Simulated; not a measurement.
# Si2DyAl2, PBE: a self-consistent calculation at fixed positions

Program: an electronic-structure code (development build), plane waves with its own PAW datasets. The cell is strained, with displaced atoms. It was generated, and needn't be a real material.

## Input

Lengths are in Å, energies in eV and positions fractional. Keys for the starting density, mixing and convergence are left out.

```yaml
crystal:
  lattice:
    - [4.019192, -0.022519, -0.044107]
    - [-2.029098, 3.635108, 0.025539]
    - [-0.069232, 0.006319, 6.583911]
  atoms:
    - { symbol: Si, position: [0.304608, 0.652762, 0.27212], spin: 0.6 }
    - { symbol: Si, position: [0.662318, 0.351169, 0.72277], spin: 0.6 }
    - { symbol: Dy, position: [0.010003, 0.9765, 0.02008], spin: -3.55 }
    - { symbol: Al, position: [0.352995, 0.667744, 0.615588], spin: 0.6 }
    - { symbol: Al, position: [0.642333, 0.315695, 0.378086], spin: 0.6 }
kpoints:
  mp_grid: { grid: [5, 5, 3], shift: [0.0, 0.5, 0.0] }
magnetization:
  spin_polarized: true
scf:
  occupations: { method: gaussian, width: 0.0661 }
  lower_state_search: "off"
hamiltonian:
  pseudopotentials: { kind: paw }
  xc: pbe
basis:
  ecutwfc: 420
```

## Result

- Free energy: -12952.9459 eV per cell, -2590.5892 eV per atom (its zero depends on the PAW datasets)
- Valence electrons: 34
- Spin: collinear
- Total spin moment of the cell: about -4.7 μB

Electrons near each atom are the smooth valence density's integral over a sphere (radii in Å: Si 1.40, Dy 1.40, Al 1.40). The spheres may overlap, only waves up to 11 Å⁻¹ are summed, and the values aren't ionic charges. The spin moments are the program's own, from other spheres that don't overlap.

| Atom | Electrons | Spin moment, μB |
|---|---|---|
| Si 1 | 3.76 | 0.01 |
| Si 2 | 3.67 | 0.00 |
| Dy 3 | 17.84 | -4.59 |
| Al 4 | 2.45 | 0.00 |
| Al 5 | 2.46 | 0.00 |

Long-wave Fourier components of the smooth valence density, as its integral over the cell times exp(-iG·r), in electrons:

| h k l | d, Å | Re | Im |
|---|---|---|---|
| 0 0 1 | 6.583 | 13.5 | -2.31 |
| 0 1 0 | 3.624 | 11.1 | 2.08 |
| 1 -1 0 | 3.531 | 11.3 | -3.12 |
| 1 0 0 | 3.498 | 11.4 | -1.06 |
| 0 0 2 | 3.291 | 10.4 | -3.47 |
| 0 1 1 | 3.177 | 15.2 | 0.26 |
| 0 1 -1 | 3.172 | 11.9 | 3.65 |
| 1 -1 -1 | 3.137 | 12.0 | -1.39 |
| 1 0 -1 | 3.112 | 15.2 | 1.03 |
| 1 -1 1 | 3.086 | 14.0 | -3.90 |
| 1 0 1 | 3.066 | 11.7 | -2.62 |
| 0 1 2 | 2.438 | 10.9 | -1.12 |
| 0 1 -2 | 2.434 | 10.4 | 4.08 |
| 1 -1 -2 | 2.432 | 11.2 | 0.55 |

This state isn't known to be the ground state. An open f shell has many self-consistent states, and a run often ends in a higher one.
